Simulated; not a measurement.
# S4HgIn2, HSE06: a self-consistent calculation at fixed positions

Program: an electronic-structure code (development build), plane waves with its own PAW datasets. The cell is a known structure type with other elements put in, at an estimated volume. It was generated, and needn't be a real material.

## Input

Lengths are in Å, energies in eV and positions fractional. Keys for the starting density, mixing and convergence are left out.

```yaml
crystal:
  lattice:
    - [0.0, 5.535492, 0.0]
    - [5.535492, 0.0, 0.0]
    - [2.767746, 2.767746, -5.6661]
  atoms:
    - { symbol: S, position: [0.367, 0.407, 0.726] }
    - { symbol: S, position: [0.593, 0.093, 0.274] }
    - { symbol: S, position: [0.907, 0.867, 0.726] }
    - { symbol: S, position: [0.133, 0.633, 0.274] }
    - { symbol: Hg, position: [0.0, 0.0, 0.0] }
    - { symbol: In, position: [0.75, 0.25, 0.5] }
    - { symbol: In, position: [0.5, 0.5, 0.0] }
kpoints:
  mp_grid: { grid: [2, 2, 2], shift: [0, 0, 0] }
magnetization:
  spin_polarized: false
scf:
  occupations: { method: fermi_dirac }
hamiltonian:
  pseudopotentials: { kind: paw }
  xc: hse06
basis:
  ecutwfc: 420
```

## Result

The hybrid ran on the mesh above. Its free energy and density were then corrected to a 4×4×3 mesh, by adding the change that a PBE run showed between the two meshes.

- Free energy: -28634.0349 eV per cell, -4090.5764 eV per atom (its zero depends on the PAW datasets)
- Valence electrons: 70
- k-points at the start of the run: 4
- Spin: not polarised

Electrons near each atom are the smooth valence density's integral over a sphere (radii in Å: S 1.32, Hg 1.40, In 1.40). The spheres may overlap, only waves up to 11 Å⁻¹ are summed, and the values aren't ionic charges.

| Atom | Electrons |
|---|---|
| S 1 | 5.35 |
| S 2 | 5.35 |
| S 3 | 5.35 |
| S 4 | 5.35 |
| Hg 5 | 18.68 |
| In 6 | 11.52 |
| In 7 | 11.46 |

Long-wave Fourier components of the smooth valence density, as the integral over the cell of the density times exp(-iG·r), in electrons:

| h k l | d, Å | Re | Im |
|---|---|---|---|
| 0 0 1 | 5.666 | 14.3 | 0.00 |
| 0 1 0 | 4.974 | 6.31 | -8.46 |
| 0 1 1 | 4.974 | 6.31 | 8.46 |
| 1 0 0 | 4.974 | 6.31 | 8.46 |
| 1 0 1 | 4.974 | 6.31 | -8.46 |
| 1 1 1 | 3.914 | 14.6 | 0.00 |
| 1 -1 0 | 3.914 | 14.6 | 0.00 |
| 1 1 0 | 3.220 | 29.2 | 11.6 |
| 1 1 2 | 3.220 | 29.2 | -11.6 |
| 1 -1 1 | 3.220 | 29.2 | 11.6 |
| 1 -1 -1 | 3.220 | 29.2 | -11.6 |
| 0 1 2 | 3.120 | 5.17 | -8.38 |
| 0 1 -1 | 3.120 | 5.17 | 8.38 |
| 1 0 2 | 3.120 | 5.17 | 8.38 |

This state isn't known to be the ground state.
